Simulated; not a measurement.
# Co2Y2In4, r2SCAN with spin-orbit coupling: a self-consistent calculation at fixed positions

Program: an electronic-structure code (development build), plane waves with its own PAW datasets. The cell is a known structure type with other elements put in, then strained and with its atoms displaced. It was generated, and needn't be a real material.

## Input

Lengths are in Å, energies in eV and positions fractional. Keys for the starting density, mixing and convergence are left out.

```yaml
crystal:
  lattice:
    - [4.210446, 0.074506, -0.050616]
    - [2.015268, -5.260837, 0.113746]
    - [0.085627, 0.194835, -7.058904]
  atoms:
    - { symbol: Co, position: [0.782798, 0.438951, 0.763233] }
    - { symbol: Co, position: [0.180941, 0.589212, 0.265418] }
    - { symbol: "Y", position: [0.066136, 0.861346, 0.739775] }
    - { symbol: "Y", position: [0.913204, 0.170383, 0.257488] }
    - { symbol: In, position: [0.391443, 0.281731, 0.949003] }
    - { symbol: In, position: [0.654882, 0.722264, 0.457147] }
    - { symbol: In, position: [0.631406, 0.730265, 0.056527] }
    - { symbol: In, position: [0.346835, 0.316784, 0.56142] }
kpoints:
  mp_grid: { grid: [5, 4, 3], shift: [0.5, 0.0, 0.0] }
magnetization:
  noncollinear: true
  spin_orbit: true
scf:
  occupations: { method: fermi_dirac }
hamiltonian:
  pseudopotentials: { kind: paw_fr }
  xc: r2scan
basis:
  ecutwfc: 500
```

## Result

- Free energy: -40381.0549 eV per cell, -5047.6319 eV per atom (its zero depends on the PAW datasets)
- Energy extrapolated to zero smearing: -40380.9425 eV per cell
- Valence electrons: 108
- k-points at the start of the run: 31
- Spin: spinor wavefunctions, with every site's spin moment under 0.01 μB

Electrons near each atom are the smooth valence density's integral over a sphere (radii in Å: Co 1.39, Y 1.40, In 1.40). The spheres may overlap, only waves up to 11 Å⁻¹ are summed, and the values aren't ionic charges.

| Atom | Electrons |
|---|---|
| Co 1 | 16.84 |
| Co 2 | 16.79 |
| Y 3 | 8.89 |
| Y 4 | 8.87 |
| In 5 | 11.72 |
| In 6 | 11.79 |
| In 7 | 11.72 |
| In 8 | 11.80 |

Long-wave Fourier components of the smooth valence density, as its integral over the cell times exp(-iG·r), in electrons:

| h k l | d, Å | Re | Im |
|---|---|---|---|
| 0 0 1 | 7.050 | -1.31 | 0.92 |
| 0 1 0 | 5.290 | -27.6 | 2.39 |
| 0 1 -1 | 4.344 | -11.5 | -1.07 |
| 0 1 1 | 4.127 | 15.3 | -3.47 |
| 1 0 0 | 3.956 | -3.02 | 2.85 |
| 1 1 0 | 3.865 | -5.38 | 2.28 |
| 0 0 2 | 3.525 | -12.2 | 2.62 |
| 1 0 1 | 3.512 | -15.1 | -0.41 |
| 1 1 1 | 3.392 | 12.6 | -0.89 |
| 1 0 -1 | 3.391 | 8.18 | 5.93 |
| 1 1 -1 | 3.387 | -11.6 | -3.92 |
| 0 1 -2 | 3.008 | 10.0 | 2.90 |
| 0 1 2 | 2.864 | 12.2 | -3.15 |
| 1 -1 0 | 2.749 | 8.60 | -2.10 |

A later search on this cell and these settings reached a lower state, so the state above isn't the ground state.
